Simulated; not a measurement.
# Cd4Gd6, PBE: a self-consistent calculation at fixed positions

Program: an electronic-structure code (development build), plane waves with its own PAW datasets. The cell is a known structure type with other elements put in, at an estimated volume. It was generated, and needn't be a real material.

## Input

Lengths are in Å, energies in eV and positions fractional. Keys for the starting density, mixing and convergence are left out.

```yaml
crystal:
  lattice:
    - [3.6217971, 6.27313456, 0.0]
    - [-3.6217971, 6.27313456, 0.0]
    - [-3.6217971, 2.09103984, 6.59176401]
  atoms:
    - { symbol: Cd, position: [0.35528, 0.28944, 0.06584] }
    - { symbol: Cd, position: [0.14472, 0.71056, 0.43416] }
    - { symbol: Cd, position: [0.64472, 0.71056, 0.93416] }
    - { symbol: Cd, position: [0.85528, 0.28944, 0.56584] }
    - { symbol: Gd, position: [0.94399, 0.80601, 0.75], spin: 7.0 }
    - { symbol: Gd, position: [0.25, 0.19399, 0.75], spin: 7.0 }
    - { symbol: Gd, position: [0.55601, 0.5, 0.75], spin: 7.0 }
    - { symbol: Gd, position: [0.05601, 0.19399, 0.25], spin: 7.0 }
    - { symbol: Gd, position: [0.75, 0.80601, 0.25], spin: 7.0 }
    - { symbol: Gd, position: [0.44399, 0.5, 0.25], spin: 7.0 }
kpoints:
  mp_grid: { grid: [3, 4, 3], shift: [0.0, 0.0, 0.0] }
magnetization:
  spin_polarized: true
scf:
  occupations: { method: gaussian, width: 0.1063 }
hamiltonian:
  pseudopotentials: { kind: paw }
  xc: pbe
basis:
  ecutwfc: 420
```

## Result

- Free energy: -89007.8114 eV per cell, -8900.7811 eV per atom (its zero depends on the PAW datasets)
- Energy extrapolated to zero smearing: -89007.7660 eV per cell
- Valence electrons: 188
- k-points at the start of the run: 19
- Spin: collinear
- Total spin moment of the cell: about 46.8 μB

Electrons near each atom are the smooth valence density's integral over a sphere (radii in Å: Cd 1.40, Gd 1.40). The spheres may overlap, only waves up to 11 Å⁻¹ are summed, and the values aren't ionic charges. The spin moments are the program's own, from other spheres that don't overlap.

| Atom | Electrons | Spin moment, μB |
|---|---|---|
| Cd 1 | 19.09 | 0.09 |
| Cd 2 | 19.09 | 0.09 |
| Cd 3 | 19.09 | 0.09 |
| Cd 4 | 19.09 | 0.09 |
| Gd 5 | 15.74 | 7.08 |
| Gd 6 | 15.73 | 7.08 |
| Gd 7 | 15.74 | 7.08 |
| Gd 8 | 15.74 | 7.08 |
| Gd 9 | 15.73 | 7.08 |
| Gd 10 | 15.74 | 7.08 |

Long-wave Fourier components of the smooth valence density, as its integral over the cell times exp(-iG·r), in electrons:

| h k l | d, Å | Re | Im |
|---|---|---|---|
| 1 1 1 | 5.297 | -26.2 | 0.00 |
| 0 1 0 | 5.297 | -26.2 | 0.00 |
| 1 0 -1 | 5.297 | -26.2 | 0.00 |
| 0 1 2 | 3.883 | -47.1 | 0.00 |
| 1 0 1 | 3.883 | -47.1 | 0.00 |
| 1 1 -1 | 3.883 | -47.1 | 0.00 |
| 1 -1 -1 | 3.622 | 25.5 | 0.00 |
| 1 2 1 | 3.622 | 25.5 | 0.00 |
| 2 1 0 | 3.622 | 25.5 | 0.00 |
| 0 0 2 | 3.296 | -28.6 | 0.00 |
| 1 2 2 | 3.174 | 54.8 | 0.00 |
| 1 -1 0 | 3.174 | 54.8 | 0.00 |
| 1 -1 -2 | 3.174 | -54.8 | 0.00 |
| 2 1 1 | 3.174 | -54.8 | 0.00 |

This state isn't known to be the ground state.
